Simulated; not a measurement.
# SnCs2Cl5Se, r2SCAN: a self-consistent calculation at fixed positions

Program: an electronic-structure code (development build), plane waves with its own PAW datasets. The cell is a crystal's, with a point defect. It was generated, and needn't be a real material.

## Input

Lengths are in Å, energies in eV and positions fractional. Keys for the starting density, mixing and convergence are left out.

```yaml
crystal:
  lattice:
    - [-0.148076, 5.378129, 5.424647]
    - [4.759433, 0.057139, 5.219433]
    - [4.85544, 5.268921, -0.038868]
  atoms:
    - { symbol: Sn, position: [0.002562, 0.994191, 0.995432] }
    - { symbol: Cs, position: [0.266951, 0.252022, 0.242556] }
    - { symbol: Cs, position: [0.759157, 0.744119, 0.741734] }
    - { symbol: Cl, position: [0.771972, 0.240054, 0.231258] }
    - { symbol: Se, position: [0.25232, 0.727078, 0.240254] }
    - { symbol: Cl, position: [0.234065, 0.74992, 0.770489] }
    - { symbol: Cl, position: [0.781988, 0.226724, 0.743965] }
    - { symbol: Cl, position: [0.244867, 0.23918, 0.764617] }
    - { symbol: Cl, position: [0.752686, 0.748282, 0.22956] }
kpoints:
  mp_grid: { grid: [3, 3, 3], shift: [0.0, 0.5, 0.5] }
magnetization:
  spin_polarized: false
scf:
  occupations: { method: fermi_dirac }
  lower_state_search: "off"
hamiltonian:
  pseudopotentials: { kind: paw }
  xc: r2scan
basis:
  ecutwfc: 500
```

## Result

- Free energy: -28318.9424 eV per cell, -3146.5492 eV per atom (its zero depends on the PAW datasets)
- Energy extrapolated to zero smearing: -28318.8530 eV per cell
- Valence electrons: 83
- k-points at the start of the run: 14
- Spin: not polarised

Electrons near each atom are the smooth valence density's integral over a sphere (radii in Å: Sn 1.40, Cs 1.40, Cl 1.28, Se 1.40). The spheres may overlap, only waves up to 11 Å⁻¹ are summed, and the values aren't ionic charges.

| Atom | Electrons |
|---|---|
| Sn 1 | 12.26 |
| Cs 2 | 6.69 |
| Cs 3 | 6.69 |
| Cl 4 | 6.25 |
| Se 5 | 14.84 |
| Cl 6 | 6.28 |
| Cl 7 | 6.22 |
| Cl 8 | 6.20 |
| Cl 9 | 6.20 |

Long-wave Fourier components of the smooth valence density, as its integral over the cell times exp(-iG·r), in electrons:

| h k l | d, Å | Re | Im |
|---|---|---|---|
| 1 0 0 | 6.134 | 14.2 | -8.71 |
| 0 0 1 | 5.973 | 15.1 | -8.06 |
| 1 1 1 | 5.896 | 14.8 | -7.62 |
| 0 1 0 | 5.822 | 10.8 | 8.77 |
| 1 1 0 | 5.335 | 18.5 | 2.17 |
| 1 0 1 | 5.293 | 2.20 | 0.79 |
| 0 1 1 | 4.877 | 18.3 | 4.13 |
| 2 1 1 | 3.817 | 1.36 | -2.59 |
| 0 1 -1 | 3.701 | 1.03 | -1.56 |
| 1 0 -1 | 3.688 | 16.6 | -3.28 |
| 1 -1 0 | 3.603 | 1.34 | 2.26 |
| 1 1 2 | 3.570 | 1.09 | -1.50 |
| 1 2 1 | 3.517 | 15.3 | 3.95 |
| 2 1 0 | 3.263 | 12.4 | -7.66 |

This state isn't known to be the ground state.
